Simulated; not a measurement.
# Eu2NiO4, PBE: a self-consistent calculation at fixed positions

Program: an electronic-structure code (development build), plane waves with its own PAW datasets. The cell is a known structure type with other elements put in, then strained and with its atoms displaced. It was generated, and needn't be a real material.

## Input

Lengths are in Å, energies in eV and positions fractional. Keys for the starting density, mixing and convergence are left out.

```yaml
crystal:
  lattice:
    - [-0.051895, 3.823475, 0.011627]
    - [3.764275, -0.051895, -0.063011]
    - [1.956036, 1.867367, -6.060431]
  atoms:
    - { symbol: Eu, position: [0.394899, 0.392469, 0.275949] }
    - { symbol: Eu, position: [0.670303, 0.632761, 0.728826] }
    - { symbol: Ni, position: [0.00436, 0.990741, 0.001075] }
    - { symbol: O, position: [0.483489, 0.00733, 0.004959] }
    - { symbol: O, position: [0.985117, 0.468517, 0.007532] }
    - { symbol: O, position: [0.158991, 0.20456, 0.630915] }
    - { symbol: O, position: [0.791533, 0.826737, 0.388908] }
kpoints:
  mp_grid: { grid: [5, 5, 3], shift: [0.5, 0.5, 0.5] }
magnetization:
  spin_polarized: false
scf:
  occupations: { method: fermi_dirac }
  lower_state_search: "off"
hamiltonian:
  pseudopotentials: { kind: paw }
  xc: pbe
basis:
  ecutwfc: 420
```

## Result

- Free energy: -25635.6965 eV per cell, -3662.2424 eV per atom (its zero depends on the PAW datasets)
- Energy extrapolated to zero smearing: -25634.9559 eV per cell
- Valence electrons: 76
- k-points at the start of the run: 38
- Spin: not polarised

Electrons near each atom are the smooth valence density's integral over a sphere (radii in Å: Eu 1.40, Ni 1.38, O 0.95). The spheres may overlap, only waves up to 11 Å⁻¹ are summed, and the values aren't ionic charges.

| Atom | Electrons |
|---|---|
| Eu 1 | 14.83 |
| Eu 2 | 14.91 |
| Ni 3 | 18.54 |
| O 4 | 5.73 |
| O 5 | 5.75 |
| O 6 | 5.62 |
| O 7 | 5.63 |

Long-wave Fourier components of the smooth valence density, as its integral over the cell times exp(-iG·r), in electrons:

| h k l | d, Å | Re | Im |
|---|---|---|---|
| 0 0 1 | 6.032 | 15.4 | 0.03 |
| 1 0 0 | 3.650 | 4.37 | 3.16 |
| 1 0 1 | 3.638 | 3.59 | 2.92 |
| 0 1 1 | 3.626 | 5.55 | 0.25 |
| 0 1 0 | 3.558 | 2.23 | 0.57 |
| 0 0 2 | 3.016 | 4.56 | -0.41 |
| 0 1 2 | 2.794 | 21.4 | -0.34 |
| 1 0 -1 | 2.778 | 20.2 | -4.81 |
| 1 0 2 | 2.763 | 19.9 | -4.43 |
| 1 -1 0 | 2.718 | 30.0 | -1.36 |
| 0 1 -1 | 2.703 | 18.9 | -0.83 |
| 1 1 1 | 2.645 | 29.1 | -5.83 |
| 1 -1 -1 | 2.505 | -4.82 | -2.74 |
| 1 -1 1 | 2.453 | -1.75 | -2.04 |

This state isn't known to be the ground state.
